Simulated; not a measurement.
# Rh4S8, a composed functional: a self-consistent calculation at fixed positions

Program: an electronic-structure code (development build), plane waves with its own PAW datasets. The cell is strained, with displaced atoms. It was generated, and needn't be a real material.

## Input

Lengths are in Å, energies in eV and positions fractional. Keys for the starting density, mixing and convergence are left out.

```yaml
crystal:
  lattice:
    - [5.819578, -0.002308, -0.134063]
    - [-0.002308, 5.578495, -0.105259]
    - [-0.134063, -0.105259, 5.694892]
  atoms:
    - { symbol: Rh, position: [0.014669, 0.012949, 0.004996] }
    - { symbol: Rh, position: [0.511584, 0.018171, 0.534447] }
    - { symbol: Rh, position: [0.495385, 0.531217, 0.979305] }
    - { symbol: Rh, position: [0.993326, 0.49529, 0.480264] }
    - { symbol: S, position: [0.388758, 0.405551, 0.39604] }
    - { symbol: S, position: [0.137754, 0.58887, 0.908975] }
    - { symbol: S, position: [0.892032, 0.156792, 0.621294] }
    - { symbol: S, position: [0.619674, 0.913818, 0.110515] }
    - { symbol: S, position: [0.628428, 0.628797, 0.620541] }
    - { symbol: S, position: [0.909235, 0.388374, 0.101584] }
    - { symbol: S, position: [0.133225, 0.888799, 0.402226] }
    - { symbol: S, position: [0.339743, 0.15138, 0.870972] }
kpoints:
  mp_grid: { grid: [3, 3, 3], shift: [0.0, 0.5, 0.5] }
magnetization:
  spin_polarized: false
scf:
  occupations: { method: fermi_dirac }
  lower_state_search: "off"
hamiltonian:
  pseudopotentials: { kind: paw }
  xc: { exchange: r2scan, correlation: pbe }
basis:
  ecutwfc: 500
```

## Result

- Free energy: -32909.9956 eV per cell, -2742.4996 eV per atom (its zero depends on the PAW datasets)
- Energy extrapolated to zero smearing: -32909.8705 eV per cell
- Valence electrons: 116
- k-points at the start of the run: 14
- Spin: not polarised

Electrons near each atom are the smooth valence density's integral over a sphere (radii in Å: Rh 1.40, S 1.32). The spheres may overlap, only waves up to 11 Å⁻¹ are summed, and the values aren't ionic charges.

| Atom | Electrons |
|---|---|
| Rh 1 | 16.58 |
| Rh 2 | 16.51 |
| Rh 3 | 16.68 |
| Rh 4 | 16.68 |
| S 5 | 5.45 |
| S 6 | 5.75 |
| S 7 | 5.61 |
| S 8 | 5.39 |
| S 9 | 5.60 |
| S 10 | 5.74 |
| S 11 | 5.41 |
| S 12 | 5.65 |

Long-wave Fourier components of the smooth valence density, as its integral over the cell times exp(-iG·r), in electrons:

| h k l | d, Å | Re | Im |
|---|---|---|---|
| 1 0 0 | 5.815 | 0.93 | -2.09 |
| 0 0 1 | 5.687 | 0.53 | 3.82 |
| 0 1 0 | 5.576 | -1.50 | -2.48 |
| 1 0 -1 | 4.164 | 0.81 | 2.74 |
| 0 1 -1 | 4.058 | -1.18 | 0.72 |
| 1 -1 0 | 4.029 | 0.04 | 4.21 |
| 1 1 0 | 4.020 | -1.08 | -3.97 |
| 1 0 1 | 3.974 | 0.82 | -9.60 |
| 0 1 1 | 3.909 | 1.41 | 4.04 |
| 1 1 -1 | 3.378 | 34.1 | -3.55 |
| 1 -1 -1 | 3.296 | 36.6 | 2.86 |
| 1 -1 1 | 3.279 | 36.0 | 6.00 |
| 1 1 1 | 3.195 | 35.1 | -3.89 |
| 2 0 0 | 2.907 | 41.6 | -2.40 |

This state isn't known to be the ground state.
